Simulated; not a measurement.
# Yb2S4Rb2, a composed functional: a self-consistent calculation at fixed positions

Program: an electronic-structure code (development build), plane waves with its own PAW datasets. The cell is strained, with displaced atoms. It was generated, and needn't be a real material.

## Input

Lengths are in Å, energies in eV and positions fractional. Keys for the starting density, mixing and convergence are left out.

```yaml
crystal:
  lattice:
    - [6.149965, 3.536376, 0.006226]
    - [-2.0519, 3.539688, -0.001579]
    - [2.057392, 1.179608, 7.724669]
  atoms:
    - { symbol: Yb, position: [0.010999, 0.471101, 0.508045] }
    - { symbol: Yb, position: [0.468486, 0.013893, 0.513601] }
    - { symbol: S, position: [0.263817, 0.476565, 0.709214] }
    - { symbol: S, position: [0.77393, 0.990368, 0.711861] }
    - { symbol: S, position: [0.212797, 0.028121, 0.314824] }
    - { symbol: S, position: [0.728494, 0.391819, 0.268962] }
    - { symbol: Rb, position: [0.021316, 0.94758, 0.046888] }
    - { symbol: Rb, position: [0.472966, 0.51034, 0.990694] }
kpoints:
  mp_grid: { grid: [3, 5, 3], shift: [0.5, 0.0, 0.5] }
magnetization:
  spin_polarized: false
scf:
  occupations: { method: gaussian, width: 0.2433 }
  lower_state_search: standard
hamiltonian:
  pseudopotentials: { kind: paw }
  xc: { exchange: r2scan, correlation: pbe }
basis:
  ecutwfc: 500
```

## Result

- Free energy: -37799.8853 eV per cell, -4724.9857 eV per atom (its zero depends on the PAW datasets)
- Energy extrapolated to zero smearing: -37799.6958 eV per cell
- Valence electrons: 90
- k-points at the start of the run: 23
- Spin: not polarised

Electrons near each atom are the smooth valence density's integral over a sphere (radii in Å: Yb 1.40, S 1.32, Rb 1.40). The spheres may overlap, only waves up to 11 Å⁻¹ are summed, and the values aren't ionic charges.

| Atom | Electrons |
|---|---|
| Yb 1 | 21.89 |
| Yb 2 | 21.86 |
| S 3 | 5.43 |
| S 4 | 5.28 |
| S 5 | 5.46 |
| S 6 | 5.27 |
| Rb 7 | 7.53 |
| Rb 8 | 7.50 |

Long-wave Fourier components of the smooth valence density, as the integral over the cell of the density times exp(-iG·r), in electrons:

| h k l | d, Å | Re | Im |
|---|---|---|---|
| 0 0 1 | 7.723 | -34.6 | 1.37 |
| 1 0 0 | 6.780 | 1.28 | -7.89 |
| 1 0 1 | 6.055 | -0.39 | 1.77 |
| 1 0 -1 | 4.483 | -1.62 | 7.48 |
| 0 1 0 | 4.091 | 0.83 | -6.51 |
| 1 0 2 | 3.882 | 0.00 | -9.50 |
| 0 0 2 | 3.861 | 33.5 | -7.35 |
| 0 1 -1 | 3.616 | 0.07 | 8.95 |
| 0 1 1 | 3.614 | -3.43 | 5.85 |
| 1 -1 0 | 3.508 | -23.7 | -1.07 |
| 2 0 1 | 3.507 | -26.1 | -2.84 |
| 1 1 0 | 3.498 | -22.5 | -1.38 |
| 1 -1 1 | 3.395 | 29.5 | -1.81 |
| 2 0 0 | 3.390 | 30.2 | 3.84 |

This state isn't known to be the ground state.
